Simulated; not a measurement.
# OLi, a composed functional: a self-consistent calculation at fixed positions

Program: an electronic-structure code (development build), plane waves with its own PAW datasets. The system is an isolated atom, molecule or cluster in a periodic box.

## Input

Lengths are in Å, energies in eV and positions fractional. Keys for the starting density, mixing and convergence are left out.

```yaml
crystal:
  lattice:
    - [9.607731, 0.0, 0.0]
    - [0.0, 8.985562, 0.0]
    - [0.0, 0.0, 9.79431]
  atoms:
    - { symbol: O, position: [0.430590295, 0.455030012, 0.435594753], spin: 0.5 }
    - { symbol: Li, position: [0.569409705, 0.544969988, 0.564405247], spin: 0.5 }
kpoints:
  mp_grid: { grid: [1, 1, 1], shift: [0.0, 0.0, 0.0] }
magnetization:
  spin_polarized: true
scf:
  occupations: { method: fermi_dirac, width: 0.0651 }
hamiltonian:
  pseudopotentials: { kind: paw }
  xc: { exchange: r2scan, correlation: pbesol }
basis:
  ecutwfc: 500
```

## Result

- Free energy: -771.7633 eV per cell, -385.8817 eV per atom (its zero depends on the PAW datasets)
- Energy extrapolated to zero smearing: -771.7633 eV per cell
- Valence electrons: 9
- k-points at the start of the run: 1
- Spin: collinear
- Total spin moment of the cell: about 1.0 μB

Electrons near each atom are the smooth valence density's integral over a sphere (radii in Å: O 0.95, Li 1.40). The spheres may overlap, only waves up to 11 Å⁻¹ are summed, and the values aren't ionic charges. The spin moments are the program's own, from other spheres that don't overlap.

| Atom | Electrons | Spin moment, μB |
|---|---|---|
| O 1 | 5.35 | 0.83 |
| Li 2 | 2.44 | 0.00 |

Long-wave Fourier components of the smooth valence density, as its integral over the cell times exp(-iG·r), in electrons:

| h k l | d, Å | Re | Im |
|---|---|---|---|
| 0 0 1 | 9.794 | -7.97 | -1.72 |
| 1 0 0 | 9.608 | -7.85 | -1.84 |
| 0 1 0 | 8.986 | -8.30 | -1.22 |
| 1 0 1 | 6.859 | 5.66 | 3.07 |
| 1 0 -1 | 6.859 | 8.26 | 0.13 |
| 0 1 1 | 6.621 | 6.47 | 2.60 |
| 0 1 -1 | 6.621 | 8.26 | -0.50 |
| 1 1 0 | 6.563 | 6.29 | 2.68 |
| 1 -1 0 | 6.563 | 8.23 | 0.63 |
| 1 1 1 | 5.452 | -3.61 | -3.47 |
| 1 1 -1 | 5.452 | -7.56 | -1.19 |
| 1 -1 1 | 5.452 | -6.88 | -2.09 |
| 1 -1 -1 | 5.452 | -7.72 | 0.96 |
| 0 0 2 | 4.897 | 5.39 | 2.65 |

This state isn't known to be the ground state.
